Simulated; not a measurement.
# NaLi5Sn4, a composed functional: a self-consistent calculation at fixed positions

Program: an electronic-structure code (development build), plane waves with its own PAW datasets. The cell is a crystal's, with a point defect. It was generated, and needn't be a real material.

## Input

Lengths are in Å, energies in eV and positions fractional. Keys for the starting density, mixing and convergence are left out.

```yaml
crystal:
  lattice:
    - [4.690995, 0.000698, 0.000645]
    - [-2.344893, 4.059138, -2.8e-05]
    - [-2.343849, 1.353576, 10.524923]
  atoms:
    - { symbol: Na, position: [0.441881, 0.481123, 0.512875] }
    - { symbol: Li, position: [0.635294, 0.41927, 0.789954] }
    - { symbol: Li, position: [0.838337, 0.042216, 0.811836] }
    - { symbol: Sn, position: [0.739428, 0.274633, 0.272526] }
    - { symbol: Li, position: [0.643149, 0.298283, 0.029259] }
    - { symbol: Sn, position: [0.851774, 0.155784, 0.576366] }
    - { symbol: Sn, position: [0.150935, 0.763189, 0.652308] }
    - { symbol: Li, position: [0.076285, 0.936901, 0.192431] }
    - { symbol: Sn, position: [0.288531, 0.66975, 0.954791] }
    - { symbol: Li, position: [0.111785, 0.863347, 0.429218] }
kpoints:
  mp_grid: { grid: [3, 3, 1], shift: [0, 0, 0] }
magnetization:
  spin_polarized: false
scf:
  occupations: { method: fermi_dirac }
hamiltonian:
  pseudopotentials: { kind: paw }
  xc:
    exchange: pbe
    correlation: pbe
    exx: [{ coeff: 0.28, omega: 0.935 }, { coeff: 0.044 }]
basis:
  ecutwfc: 420
```

## Result

The hybrid ran on the mesh above. Its free energy and density were then corrected to a 5×5×2 mesh, by adding the change that a PBE run showed between the two meshes.

- Free energy: -26622.9102 eV per cell, -2662.2910 eV per atom (its zero depends on the PAW datasets)
- Valence electrons: 80
- k-points at the start of the run: 5
- Spin: not polarised

Electrons near each atom are the smooth valence density's integral over a sphere (radii in Å: Na 1.40, Li 1.40, Sn 1.40). The spheres may overlap, only waves up to 11 Å⁻¹ are summed, and the values aren't ionic charges.

| Atom | Electrons |
|---|---|
| Na 1 | 8.57 |
| Li 2 | 2.73 |
| Li 3 | 2.79 |
| Sn 4 | 12.19 |
| Li 5 | 2.80 |
| Sn 6 | 12.49 |
| Sn 7 | 12.49 |
| Li 8 | 2.62 |
| Sn 9 | 12.18 |
| Li 10 | 2.92 |

Long-wave Fourier components of the smooth valence density, as the integral over the cell of the density times exp(-iG·r), in electrons:

| h k l | d, Å | Re | Im |
|---|---|---|---|
| 0 0 1 | 10.525 | -14.1 | 9.18 |
| 0 0 2 | 5.263 | 7.27 | -9.63 |
| 1 0 0 | 4.029 | 3.86 | 0.28 |
| 1 -1 -1 | 4.028 | 0.14 | -0.03 |
| 0 1 0 | 4.026 | -4.34 | -1.49 |
| 1 0 -1 | 3.934 | -17.3 | -11.2 |
| 1 -1 0 | 3.933 | -19.6 | 3.70 |
| 0 1 1 | 3.932 | -17.2 | 9.16 |
| 1 0 1 | 3.612 | 4.94 | -2.19 |
| 1 -1 -2 | 3.611 | 9.07 | 12.7 |
| 0 1 -1 | 3.610 | 9.89 | 7.49 |
| 0 0 3 | 3.508 | 7.08 | 24.6 |
| 1 -1 1 | 3.416 | -11.0 | 0.49 |
| 1 0 -2 | 3.416 | -7.31 | -3.93 |

This state isn't known to be the ground state.
